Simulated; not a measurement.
# Sn3Lu3Au3, PBE: a self-consistent calculation at fixed positions

Program: an electronic-structure code (development build), plane waves with its own PAW datasets. The cell is a slab in vacuum. It was generated, and needn't be a real material.

## Input

Lengths are in Å, energies in eV and positions fractional. Keys for the starting density, mixing and convergence are left out.

```yaml
crystal:
  lattice:
    - [4.745805, 0.0, 0.0]
    - [2.46457, 4.027868, 0.0]
    - [0.0, 0.0, 20.288417]
  atoms:
    - { symbol: Sn, position: [0.096389, 0.113128, 0.045407] }
    - { symbol: Sn, position: [0.385938, 0.395851, 0.233672] }
    - { symbol: Sn, position: [0.687583, 0.767063, 0.425475] }
    - { symbol: Lu, position: [0.743372, 0.740156, 0.146731] }
    - { symbol: Lu, position: [0.037388, 0.085435, 0.333797] }
    - { symbol: Lu, position: [0.404442, 0.393157, 0.526282] }
    - { symbol: Au, position: [0.408815, 0.440645, 0.098635] }
    - { symbol: Au, position: [0.702409, 0.753491, 0.28716] }
    - { symbol: Au, position: [0.994421, 0.081769, 0.460203] }
kpoints:
  mp_grid: { grid: [5, 5, 1], shift: [0.5, 0.5, 0.0] }
magnetization:
  spin_polarized: false
scf:
  occupations: { method: fermi_dirac }
  lower_state_search: "off"
hamiltonian:
  pseudopotentials: { kind: paw }
  xc: pbe
basis:
  ecutwfc: 420
```

## Result

- Free energy: -101721.0084 eV per cell, -11302.3343 eV per atom (its zero depends on the PAW datasets)
- Energy extrapolated to zero smearing: -101720.9134 eV per cell
- Valence electrons: 174
- k-points at the start of the run: 13
- Spin: not polarised

Electrons near each atom are the smooth valence density's integral over a sphere (radii in Å: Sn 1.40, Lu 1.40, Au 1.40). The spheres may overlap, only waves up to 11 Å⁻¹ are summed, and the values aren't ionic charges.

| Atom | Electrons |
|---|---|
| Sn 1 | 12.14 |
| Sn 2 | 12.32 |
| Sn 3 | 12.35 |
| Lu 4 | 22.88 |
| Lu 5 | 22.97 |
| Lu 6 | 22.69 |
| Au 7 | 17.95 |
| Au 8 | 18.04 |
| Au 9 | 18.08 |

Long-wave Fourier components of the smooth valence density, as its integral over the cell times exp(-iG·r), in electrons:

| h k l | d, Å | Re | Im |
|---|---|---|---|
| 0 0 1 | 20.288 | -26.7 | -94.7 |
| 0 0 2 | 10.144 | 16.0 | -9.39 |
| 0 0 3 | 6.763 | -22.5 | -22.6 |
| 0 0 4 | 5.072 | 5.00 | -24.5 |
| 1 1 0 | 4.130 | 2.61 | 1.28 |
| 0 0 5 | 4.058 | -44.1 | 5.54 |
| 1 0 0 | 4.048 | -2.84 | 7.56 |
| 1 1 1 | 4.046 | -25.3 | 9.82 |
| 1 1 -1 | 4.046 | -6.39 | -13.1 |
| 0 1 0 | 4.028 | 0.61 | -3.16 |
| 1 0 1 | 3.970 | 12.0 | -3.27 |
| 1 0 -1 | 3.970 | -24.9 | 4.72 |
| 0 1 1 | 3.951 | 2.90 | 6.01 |
| 0 1 -1 | 3.951 | -26.3 | 18.9 |

This state isn't known to be the ground state.
